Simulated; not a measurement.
# Cl6Y2, a composed functional: a self-consistent calculation at fixed positions

Program: an electronic-structure code (development build), plane waves with its own PAW datasets. The cell is strained, with displaced atoms. It was generated, and needn't be a real material.

## Input

Lengths are in Å, energies in eV and positions fractional. Keys for the starting density, mixing and convergence are left out.

```yaml
crystal:
  lattice:
    - [3.241262, 6.016768, -0.027271]
    - [3.338556, -6.073156, -0.072678]
    - [2.281274, -0.04167, -5.935255]
  atoms:
    - { symbol: Cl, position: [0.210589, 0.202762, 0.812319] }
    - { symbol: Cl, position: [0.753811, 0.789037, 0.282388] }
    - { symbol: "Y", position: [0.161393, 0.826371, 0.007671] }
    - { symbol: "Y", position: [0.847877, 0.182711, 0.990346] }
    - { symbol: Cl, position: [0.403351, 0.048737, 0.240395] }
    - { symbol: Cl, position: [0.971991, 0.558357, 0.775493] }
    - { symbol: Cl, position: [0.572608, 0.938487, 0.757179] }
    - { symbol: Cl, position: [0.075814, 0.438782, 0.217406] }
kpoints:
  mp_grid: { grid: [4, 4, 3], shift: [0.5, 0.0, 0.0] }
magnetization:
  spin_polarized: false
scf:
  occupations: { method: gaussian, width: 0.137 }
  lower_state_search: "off"
hamiltonian:
  pseudopotentials: { kind: paw }
  xc: { exchange: r2scan, correlation: pbesol }
basis:
  ecutwfc: 500
```

## Result

- Free energy: -14272.3748 eV per cell, -1784.0469 eV per atom (its zero depends on the PAW datasets)
- Energy extrapolated to zero smearing: -14272.3748 eV per cell
- Valence electrons: 64
- k-points at the start of the run: 24
- Spin: not polarised

Electrons near each atom are the smooth valence density's integral over a sphere (radii in Å: Cl 1.28, Y 1.40). The spheres may overlap, only waves up to 11 Å⁻¹ are summed, and the values aren't ionic charges.

| Atom | Electrons |
|---|---|
| Cl 1 | 6.38 |
| Cl 2 | 6.27 |
| Y 3 | 8.96 |
| Y 4 | 9.03 |
| Cl 5 | 6.32 |
| Cl 6 | 6.45 |
| Cl 7 | 6.31 |
| Cl 8 | 6.38 |

Long-wave Fourier components of the smooth valence density, as its integral over the cell times exp(-iG·r), in electrons:

| h k l | d, Å | Re | Im |
|---|---|---|---|
| 1 -1 0 | 6.044 | -13.5 | 2.27 |
| 0 0 1 | 5.900 | 20.8 | -0.30 |
| 0 1 0 | 5.478 | 10.4 | 0.24 |
| 1 0 0 | 5.422 | 11.3 | -2.42 |
| 0 1 1 | 4.930 | 8.98 | -3.44 |
| 1 0 1 | 4.865 | 11.0 | -2.56 |
| 1 -1 -1 | 4.237 | -7.22 | 1.61 |
| 1 -1 1 | 4.207 | -8.77 | -1.57 |
| 0 1 -1 | 3.472 | 2.05 | -2.57 |
| 1 0 -1 | 3.466 | 7.66 | -4.02 |
| 1 -2 0 | 3.383 | -7.26 | -0.80 |
| 2 -1 0 | 3.344 | -14.3 | 1.84 |
| 1 1 1 | 3.251 | 9.98 | -1.04 |
| 1 -2 -1 | 3.248 | 10.3 | 0.88 |

This state isn't known to be the ground state.
